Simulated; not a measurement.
# CsF6Ta, a composed functional: a self-consistent calculation at fixed positions

Program: an electronic-structure code (development build), plane waves with its own PAW datasets. The cell is a known structure type with other elements put in, at an estimated volume. It was generated, and needn't be a real material.

## Input

Lengths are in Å, energies in eV and positions fractional. Keys for the starting density, mixing and convergence are left out.

```yaml
crystal:
  lattice:
    - [3.951071, 2.281153, 2.73317]
    - [-3.951071, 2.281153, 2.73317]
    - [0.0, -4.562306, 2.73317]
  atoms:
    - { symbol: Cs, position: [0.0, 0.0, 0.0] }
    - { symbol: F, position: [0.208, 0.5809, 0.3068] }
    - { symbol: F, position: [0.3068, 0.208, 0.5809] }
    - { symbol: F, position: [0.5809, 0.3068, 0.208] }
    - { symbol: F, position: [0.792, 0.4191, 0.6932] }
    - { symbol: F, position: [0.6932, 0.792, 0.4191] }
    - { symbol: F, position: [0.4191, 0.6932, 0.792] }
    - { symbol: Ta, position: [0.5, 0.5, 0.5] }
kpoints:
  mp_grid: { grid: [2, 2, 2], shift: [0, 0, 0] }
magnetization:
  spin_polarized: false
scf:
  occupations: { method: cold, width: 0.153 }
hamiltonian:
  pseudopotentials: { kind: paw }
  xc:
    exchange: pbe
    correlation: pbe
    exx: [{ coeff: 0.272, omega: 1.096 }, { coeff: 0.112 }]
basis:
  ecutwfc: 420
```

## Result

The hybrid ran on the mesh above. Its free energy and density were then corrected to a 4×4×4 mesh, by adding the change that a PBE run showed between the two meshes.

- Free energy: -20464.5965 eV per cell, -2558.0746 eV per atom (its zero depends on the PAW datasets)
- Valence electrons: 64
- k-points at the start of the run: 4
- Spin: not polarised

Electrons near each atom are the smooth valence density's integral over a sphere (radii in Å: Cs 1.40, F 0.96, Ta 1.40). The spheres may overlap, only waves up to 11 Å⁻¹ are summed, and the values aren't ionic charges.

| Atom | Electrons |
|---|---|
| Cs 1 | 6.69 |
| F 2 | 6.79 |
| F 3 | 6.79 |
| F 4 | 6.79 |
| F 5 | 6.79 |
| F 6 | 6.79 |
| F 7 | 6.79 |
| Ta 8 | 12.39 |

Long-wave Fourier components of the smooth valence density, as the integral over the cell of the density times exp(-iG·r), in electrons:

| h k l | d, Å | Re | Im |
|---|---|---|---|
| 0 0 1 | 5.254 | -16.2 | 0.00 |
| 0 1 0 | 5.254 | -16.2 | 0.00 |
| 1 0 0 | 5.254 | -16.2 | 0.00 |
| 0 1 -1 | 3.951 | 12.2 | 0.00 |
| 1 0 -1 | 3.951 | 12.2 | 0.00 |
| 1 -1 0 | 3.951 | 12.2 | 0.00 |
| 0 1 1 | 3.517 | 11.4 | 0.00 |
| 1 0 1 | 3.517 | 11.4 | 0.00 |
| 1 1 0 | 3.517 | 11.4 | 0.00 |
| 1 1 -1 | 3.158 | -9.05 | 0.00 |
| 1 -1 1 | 3.158 | -9.05 | 0.00 |
| 1 -1 -1 | 3.158 | -9.05 | 0.00 |
| 1 1 1 | 2.733 | 22.6 | 0.00 |
| 0 0 2 | 2.627 | -3.52 | 0.00 |

This state isn't known to be the ground state.
